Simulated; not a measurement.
# N8Be4Si4, PBE: a self-consistent calculation at fixed positions

Program: an electronic-structure code (development build), plane waves with its own PAW datasets. The cell is strained, with displaced atoms. It was generated, and needn't be a real material.

## Input

Lengths are in Å, energies in eV and positions fractional. Keys for the starting density, mixing and convergence are left out.

```yaml
crystal:
  lattice:
    - [4.995915, -0.038988, 0.029913]
    - [-0.04502, 5.799431, -0.052537]
    - [0.028092, -0.042728, 4.679933]
  atoms:
    - { symbol: "N", position: [0.066589, 0.125828, 0.373264] }
    - { symbol: "N", position: [0.926111, 0.881794, 0.876622] }
    - { symbol: "N", position: [0.417664, 0.620062, 0.866945] }
    - { symbol: "N", position: [0.586545, 0.378919, 0.389533] }
    - { symbol: Be, position: [0.087112, 0.618783, 0.011401] }
    - { symbol: Be, position: [0.910475, 0.397544, 0.471166] }
    - { symbol: Be, position: [0.423551, 0.119318, 0.523116] }
    - { symbol: Be, position: [0.619454, 0.867352, 0.996399] }
    - { symbol: "N", position: [0.088056, 0.618772, 0.385211] }
    - { symbol: "N", position: [0.875268, 0.364883, 0.854236] }
    - { symbol: "N", position: [0.400844, 0.134088, 0.890145] }
    - { symbol: "N", position: [0.602971, 0.904148, 0.36648] }
    - { symbol: Si, position: [0.079792, 0.146813, 0.998817] }
    - { symbol: Si, position: [0.942327, 0.88235, 0.502676] }
    - { symbol: Si, position: [0.447112, 0.627231, 0.535241] }
    - { symbol: Si, position: [0.569468, 0.362759, 0.005648] }
kpoints:
  mp_grid: { grid: [4, 3, 4], shift: [0.5, 0.0, 0.5] }
magnetization:
  spin_polarized: false
scf:
  occupations: { method: fermi_dirac }
  lower_state_search: "off"
hamiltonian:
  pseudopotentials: { kind: paw }
  xc: pbe
basis:
  ecutwfc: 420
```

## Result

- Free energy: -6002.4251 eV per cell, -375.1516 eV per atom (its zero depends on the PAW datasets)
- Energy extrapolated to zero smearing: -6002.4251 eV per cell
- Valence electrons: 64
- k-points at the start of the run: 24
- Spin: not polarised

Electrons near each atom are the smooth valence density's integral over a sphere (radii in Å: N 1.02, Be 1.31, Si 1.40). The spheres may overlap, only waves up to 11 Å⁻¹ are summed, and the values aren't ionic charges.

| Atom | Electrons |
|---|---|
| N 1 | 5.30 |
| N 2 | 5.29 |
| N 3 | 5.38 |
| N 4 | 5.28 |
| Be 5 | 2.91 |
| Be 6 | 3.78 |
| Be 7 | 3.22 |
| Be 8 | 3.26 |
| N 9 | 5.23 |
| N 10 | 5.26 |
| N 11 | 5.39 |
| N 12 | 5.14 |
| Si 13 | 5.63 |
| Si 14 | 5.68 |
| Si 15 | 5.55 |
| Si 16 | 5.89 |

Long-wave Fourier components of the smooth valence density, as the integral over the cell of the density times exp(-iG·r), in electrons:

| h k l | d, Å | Re | Im |
|---|---|---|---|
| 0 1 0 | 5.798 | 0.21 | -1.62 |
| 1 0 0 | 4.995 | 0.18 | 1.43 |
| 0 0 1 | 4.679 | -0.52 | 0.83 |
| 1 -1 0 | 3.814 | 2.37 | -0.49 |
| 1 1 0 | 3.756 | 3.61 | 0.81 |
| 0 1 -1 | 3.674 | 0.95 | -0.93 |
| 0 1 1 | 3.610 | 0.54 | -3.10 |
| 1 0 1 | 3.435 | -0.64 | -1.34 |
| 1 0 -1 | 3.395 | -1.04 | 0.00 |
| 1 -1 1 | 2.987 | 1.85 | -0.70 |
| 1 1 -1 | 2.933 | -1.00 | -2.51 |
| 1 -1 -1 | 2.926 | 0.26 | -1.69 |
| 1 1 1 | 2.925 | 1.02 | 0.79 |
| 0 2 0 | 2.899 | 1.19 | -0.27 |

This state isn't known to be the ground state.
